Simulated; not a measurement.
# S4Rb2Pd3, LDA: a self-consistent calculation at fixed positions

Program: an electronic-structure code (development build), plane waves with its own PAW datasets. The cell is a known structure type with other elements put in, then strained and with its atoms displaced. It was generated, and needn't be a real material.

## Input

Lengths are in Å, energies in eV and positions fractional. Keys for the starting density, mixing and convergence are left out.

```yaml
crystal:
  lattice:
    - [3.116137, 0.037173, 5.235706]
    - [3.104329, -6.993103, -0.041387]
    - [3.13194, -0.01953, -5.243576]
  atoms:
    - { symbol: S, position: [0.563426, 0.229322, 0.176345] }
    - { symbol: S, position: [0.23078, 0.221909, 0.574803] }
    - { symbol: S, position: [0.485315, 0.765382, 0.83291] }
    - { symbol: S, position: [0.716579, 0.794745, 0.386273] }
    - { symbol: Rb, position: [0.123462, 0.699497, 0.120371] }
    - { symbol: Rb, position: [0.855005, 0.312767, 0.843593] }
    - { symbol: Pd, position: [0.49793, 0.019758, 0.482753] }
    - { symbol: Pd, position: [0.966327, 0.0139, 0.527806] }
    - { symbol: Pd, position: [0.481759, 0.017536, 0.981479] }
kpoints:
  mp_grid: { grid: [4, 3, 4], shift: [0.5, 0.0, 0.5] }
magnetization:
  spin_polarized: false
scf:
  occupations: { method: fermi_dirac, width: 0.1417 }
  lower_state_search: "off"
hamiltonian:
  pseudopotentials: { kind: paw }
  xc: lda
basis:
  ecutwfc: 420
```

## Result

- Free energy: -30358.7331 eV per cell, -3373.1926 eV per atom (its zero depends on the PAW datasets)
- Energy extrapolated to zero smearing: -30358.6692 eV per cell
- Valence electrons: 96
- k-points at the start of the run: 24
- Spin: not polarised

Electrons near each atom are the smooth valence density's integral over a sphere (radii in Å: S 1.32, Rb 1.40, Pd 1.40). The spheres may overlap, only waves up to 11 Å⁻¹ are summed, and the values aren't ionic charges.

| Atom | Electrons |
|---|---|
| S 1 | 5.49 |
| S 2 | 5.49 |
| S 3 | 5.24 |
| S 4 | 5.45 |
| Rb 5 | 7.44 |
| Rb 6 | 7.44 |
| Pd 7 | 17.42 |
| Pd 8 | 17.35 |
| Pd 9 | 17.92 |

Long-wave Fourier components of the smooth valence density, as the integral over the cell of the density times exp(-iG·r), in electrons:

| h k l | d, Å | Re | Im |
|---|---|---|---|
| 0 1 0 | 7.002 | 47.5 | -5.14 |
| 1 0 -1 | 5.239 | -12.1 | -7.27 |
| 1 0 0 | 5.023 | -15.8 | 3.12 |
| 0 1 1 | 5.018 | -12.6 | 5.11 |
| 0 0 1 | 5.015 | -9.89 | 2.71 |
| 1 1 0 | 4.988 | -16.7 | 2.49 |
| 1 -1 -1 | 4.217 | -18.4 | -9.06 |
| 1 1 -1 | 4.173 | -18.6 | -4.75 |
| 1 -1 0 | 3.538 | -18.4 | -0.03 |
| 0 2 1 | 3.525 | -19.7 | 4.61 |
| 0 1 -1 | 3.523 | -20.7 | 1.45 |
| 1 2 0 | 3.502 | -18.4 | 4.05 |
| 0 2 0 | 3.501 | 18.1 | -7.34 |
| 1 1 1 | 3.124 | 6.53 | 0.67 |

This state isn't known to be the ground state.
